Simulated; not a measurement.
# Pd2Te3Se, PBE: a self-consistent calculation at fixed positions

Program: an electronic-structure code (development build), plane waves with its own PAW datasets. The cell is a crystal's, with a point defect. It was generated, and needn't be a real material.

## Input

Lengths are in Å, energies in eV and positions fractional. Keys for the starting density, mixing and convergence are left out.

```yaml
crystal:
  lattice:
    - [4.041714, -0.038483, -4.9213]
    - [-1.97456, 3.38286, 0.062665]
    - [3.993175, 0.117377, 4.8831]
  atoms:
    - { symbol: Pd, position: [0.030864, 0.070776, 0.03459] }
    - { symbol: Pd, position: [0.490995, 0.008012, 0.508833] }
    - { symbol: Te, position: [0.031095, 0.684221, 0.306827] }
    - { symbol: Se, position: [0.533618, 0.629946, 0.810536] }
    - { symbol: Te, position: [0.504025, 0.367462, 0.206781] }
    - { symbol: Te, position: [0.964562, 0.351522, 0.684821] }
kpoints:
  mp_grid: { grid: [3, 5, 3], shift: [0.0, 0.0, 0.0] }
magnetization:
  spin_polarized: false
scf:
  occupations: { method: fermi_dirac }
  lower_state_search: "off"
hamiltonian:
  pseudopotentials: { kind: paw }
  xc: pbe
basis:
  ecutwfc: 420
```

## Result

- Free energy: -40355.8842 eV per cell, -6725.9807 eV per atom (its zero depends on the PAW datasets)
- Energy extrapolated to zero smearing: -40355.8325 eV per cell
- Valence electrons: 100
- k-points at the start of the run: 23
- Spin: not polarised

Electrons near each atom are the smooth valence density's integral over a sphere (radii in Å: Pd 1.40, Te 1.40, Se 1.40). The spheres may overlap, only waves up to 11 Å⁻¹ are summed, and the values aren't ionic charges.

| Atom | Electrons |
|---|---|
| Pd 1 | 17.44 |
| Pd 2 | 17.44 |
| Te 3 | 14.21 |
| Se 4 | 14.89 |
| Te 5 | 14.07 |
| Te 6 | 14.05 |

Long-wave Fourier components of the smooth valence density, as its integral over the cell times exp(-iG·r), in electrons:

| h k l | d, Å | Re | Im |
|---|---|---|---|
| 0 0 1 | 5.705 | -1.52 | -2.57 |
| 1 0 0 | 5.665 | -1.25 | -0.29 |
| 1 0 -1 | 4.900 | 19.7 | 3.34 |
| 1 -1 0 | 3.677 | 2.28 | -1.25 |
| 0 1 -1 | 3.596 | -2.60 | 0.60 |
| 1 0 1 | 3.490 | 3.86 | -5.26 |
| 1 -1 1 | 3.429 | 8.21 | 2.50 |
| 0 1 0 | 3.401 | -1.02 | -4.08 |
| 1 0 -2 | 2.967 | 1.11 | 2.15 |
| 2 0 -1 | 2.950 | 3.11 | -5.81 |
| 0 0 2 | 2.852 | -6.90 | -3.97 |
| 2 -1 0 | 2.842 | -7.49 | 3.29 |
| 1 -1 -1 | 2.836 | 54.1 | 6.50 |
| 2 0 0 | 2.833 | 55.8 | -7.25 |

This state isn't known to be the ground state.
